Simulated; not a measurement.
# Te4Sc4, r2SCAN: a self-consistent calculation at fixed positions

Program: an electronic-structure code (development build), plane waves with its own PAW datasets. The cell is strained, with displaced atoms. It was generated, and needn't be a real material.

## Input

Lengths are in Å, energies in eV and positions fractional. Keys for the starting density, mixing and convergence are left out.

```yaml
crystal:
  lattice:
    - [4.120952, 0.007124, -0.016406]
    - [-2.054306, 3.562172, -0.032201]
    - [-0.054468, -0.154896, 13.688413]
  atoms:
    - { symbol: Te, position: [0.326305, 0.684763, 0.250477] }
    - { symbol: Te, position: [0.633959, 0.286945, 0.738423] }
    - { symbol: Te, position: [0.996231, 0.008487, 0.003853] }
    - { symbol: Te, position: [0.048357, 0.019332, 0.502346] }
    - { symbol: Sc, position: [0.302837, 0.622549, 0.614335] }
    - { symbol: Sc, position: [0.66163, 0.408382, 0.12162] }
    - { symbol: Sc, position: [0.336507, 0.670687, 0.888125] }
    - { symbol: Sc, position: [0.633284, 0.302327, 0.373058] }
kpoints:
  mp_grid: { grid: [5, 5, 2], shift: [0.5, 0.5, 0.5] }
magnetization:
  spin_polarized: false
scf:
  occupations: { method: fermi_dirac, width: 0.0452 }
  lower_state_search: "off"
hamiltonian:
  pseudopotentials: { kind: paw }
  xc: r2scan
basis:
  ecutwfc: 500
```

## Result

- Free energy: -36551.4697 eV per cell, -4568.9337 eV per atom (its zero depends on the PAW datasets)
- Energy extrapolated to zero smearing: -36551.4540 eV per cell
- Valence electrons: 108
- k-points at the start of the run: 25
- Spin: not polarised

Electrons near each atom are the smooth valence density's integral over a sphere (radii in Å: Te 1.40, Sc 1.40). The spheres may overlap, only waves up to 11 Å⁻¹ are summed, and the values aren't ionic charges.

| Atom | Electrons |
|---|---|
| Te 1 | 14.34 |
| Te 2 | 14.27 |
| Te 3 | 14.39 |
| Te 4 | 14.40 |
| Sc 5 | 9.61 |
| Sc 6 | 9.58 |
| Sc 7 | 9.46 |
| Sc 8 | 9.54 |

Long-wave Fourier components of the smooth valence density, as the integral over the cell of the density times exp(-iG·r), in electrons:

| h k l | d, Å | Re | Im |
|---|---|---|---|
| 0 0 1 | 13.685 | -0.82 | -1.28 |
| 0 0 2 | 6.843 | 3.12 | -3.14 |
| 0 0 3 | 4.562 | 3.74 | 2.10 |
| 1 0 0 | 3.573 | -5.77 | -6.03 |
| 0 1 0 | 3.565 | -2.24 | -1.91 |
| 1 -1 0 | 3.563 | -1.87 | -2.37 |
| 1 0 -1 | 3.473 | 1.61 | 4.15 |
| 0 1 -1 | 3.469 | -6.59 | 2.47 |
| 1 -1 1 | 3.451 | 1.95 | 1.16 |
| 1 -1 -1 | 3.444 | 2.95 | 3.56 |
| 1 0 1 | 3.442 | -0.49 | 3.87 |
| 0 1 1 | 3.431 | 4.11 | 6.27 |
| 0 0 4 | 3.421 | 14.3 | 0.75 |
| 0 1 -2 | 3.191 | 24.6 | -4.32 |

This state isn't known to be the ground state.
